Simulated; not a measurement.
# Yb2P2O8, PBE: a self-consistent calculation at fixed positions

Program: an electronic-structure code (development build), plane waves with its own PAW datasets. The cell is a slab in vacuum. It was generated, and needn't be a real material.

## Input

Lengths are in Å, energies in eV and positions fractional. Keys for the starting density, mixing and convergence are left out.

```yaml
crystal:
  lattice:
    - [5.49473, 0.0, 0.0]
    - [-1.612308, 5.263196, 0.0]
    - [0.0, 0.0, 13.091676]
  atoms:
    - { symbol: Yb, position: [0.351599, 0.126307, 0.290354] }
    - { symbol: Yb, position: [0.969649, 0.486479, 0.218184] }
    - { symbol: P, position: [0.201865, 0.307505, 0.046246] }
    - { symbol: P, position: [0.56941, 0.925698, 0.128412] }
    - { symbol: O, position: [0.639306, 0.509969, 0.337936] }
    - { symbol: O, position: [0.749533, 0.739404, 0.141594] }
    - { symbol: O, position: [0.991889, 0.831713, 0.331872] }
    - { symbol: O, position: [0.574954, 0.965567, 0.012498] }
    - { symbol: O, position: [0.69686, 0.143031, 0.184399] }
    - { symbol: O, position: [0.21938, 0.289076, 0.168324] }
    - { symbol: O, position: [0.336182, 0.815875, 0.182422] }
    - { symbol: O, position: [0.030196, 0.477269, 0.042291] }
kpoints:
  mp_grid: { grid: [4, 4, 1], shift: [0.5, 0.5, 0.0] }
magnetization:
  spin_polarized: false
scf:
  occupations: { method: fermi_dirac }
  lower_state_search: "off"
hamiltonian:
  pseudopotentials: { kind: paw }
  xc: pbe
basis:
  ecutwfc: 420
```

## Result

- Free energy: -33639.8537 eV per cell, -2803.3211 eV per atom (its zero depends on the PAW datasets)
- Energy extrapolated to zero smearing: -33639.5414 eV per cell
- Valence electrons: 106
- k-points at the start of the run: 8
- Spin: not polarised

Electrons near each atom are the smooth valence density's integral over a sphere (radii in Å: Yb 1.40, P 1.39, O 0.95). The spheres may overlap, only waves up to 11 Å⁻¹ are summed, and the values aren't ionic charges.

| Atom | Electrons |
|---|---|
| Yb 1 | 22.24 |
| Yb 2 | 22.24 |
| P 3 | 6.54 |
| P 4 | 10.85 |
| O 5 | 5.37 |
| O 6 | 5.70 |
| O 7 | 5.40 |
| O 8 | 5.73 |
| O 9 | 6.14 |
| O 10 | 5.96 |
| O 11 | 6.07 |
| O 12 | 5.82 |

Long-wave Fourier components of the smooth valence density, as its integral over the cell times exp(-iG·r), in electrons:

| h k l | d, Å | Re | Im |
|---|---|---|---|
| 0 0 1 | 13.092 | 23.6 | -82.8 |
| 0 0 2 | 6.546 | -42.4 | -16.5 |
| 0 1 0 | 5.263 | -3.22 | -11.2 |
| 1 0 0 | 5.254 | 4.78 | -7.50 |
| 0 1 1 | 4.883 | -14.2 | 4.36 |
| 0 1 -1 | 4.883 | 7.17 | -3.53 |
| 1 0 1 | 4.876 | -4.04 | -2.60 |
| 1 0 -1 | 4.876 | 11.9 | 8.36 |
| 1 -1 0 | 4.422 | -18.7 | -16.5 |
| 0 0 3 | 4.364 | 1.33 | 22.1 |
| 1 -1 1 | 4.189 | -35.2 | 31.7 |
| 1 -1 -1 | 4.189 | 6.56 | 4.77 |
| 0 1 2 | 4.102 | 6.16 | 19.3 |
| 0 1 -2 | 4.102 | 0.96 | 1.56 |

This state isn't known to be the ground state.
